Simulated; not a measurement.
# YHg, a composed functional: a self-consistent calculation at fixed positions

Program: an electronic-structure code (development build), plane waves with its own PAW datasets. The cell is a known structure type with other elements put in, at an estimated volume. It was generated, and needn't be a real material.

## Input

Lengths are in Å, energies in eV and positions fractional. Keys for the starting density, mixing and convergence are left out.

```yaml
crystal:
  lattice:
    - [3.689219, 0.0, 0.0]
    - [0.0, 3.689219, 0.0]
    - [0.0, 0.0, 3.689219]
  atoms:
    - { symbol: "Y", position: [0.0, 0.0, 0.0] }
    - { symbol: Hg, position: [0.5, 0.5, 0.5] }
kpoints:
  mp_grid: { grid: [3, 3, 3], shift: [0, 0, 0] }
magnetization:
  spin_polarized: false
scf:
  occupations: { method: fermi_dirac }
hamiltonian:
  pseudopotentials: { kind: paw }
  xc: { preset: r2scan0, exx: 0.329 }
basis:
  ecutwfc: 500
```

## Result

The hybrid ran on the mesh above. Its free energy and density were then corrected to a 5×5×5 mesh, by adding the change that an r2SCAN run showed between the two meshes.

- Free energy: -17684.6402 eV per cell, -8842.3201 eV per atom (its zero depends on the PAW datasets)
- Valence electrons: 31
- k-points at the start of the run: 4
- Spin: not polarised

Electrons near each atom are the smooth valence density's integral over a sphere (radii in Å: Y 1.40, Hg 1.40). The spheres may overlap, only waves up to 11 Å⁻¹ are summed, and the values aren't ionic charges.

| Atom | Electrons |
|---|---|
| Y 1 | 8.71 |
| Hg 2 | 18.75 |

Long-wave Fourier components of the smooth valence density, as its integral over the cell times exp(-iG·r), in electrons:

| h k l | d, Å | Re | Im |
|---|---|---|---|
| 0 0 1 | 3.689 | -8.21 | 0.00 |
| 0 1 0 | 3.689 | -8.21 | 0.00 |
| 1 0 0 | 3.689 | -8.21 | 0.00 |
| 0 1 1 | 2.609 | 15.3 | 0.00 |
| 0 1 -1 | 2.609 | 15.3 | 0.00 |
| 1 0 1 | 2.609 | 15.3 | 0.00 |
| 1 0 -1 | 2.609 | 15.3 | 0.00 |
| 1 1 0 | 2.609 | 15.3 | 0.00 |
| 1 -1 0 | 2.609 | 15.3 | 0.00 |
| 1 1 1 | 2.130 | -5.13 | 0.00 |
| 1 1 -1 | 2.130 | -5.13 | 0.00 |
| 1 -1 1 | 2.130 | -5.13 | 0.00 |
| 1 -1 -1 | 2.130 | -5.13 | 0.00 |
| 0 0 2 | 1.845 | 9.10 | 0.00 |

This state isn't known to be the ground state.
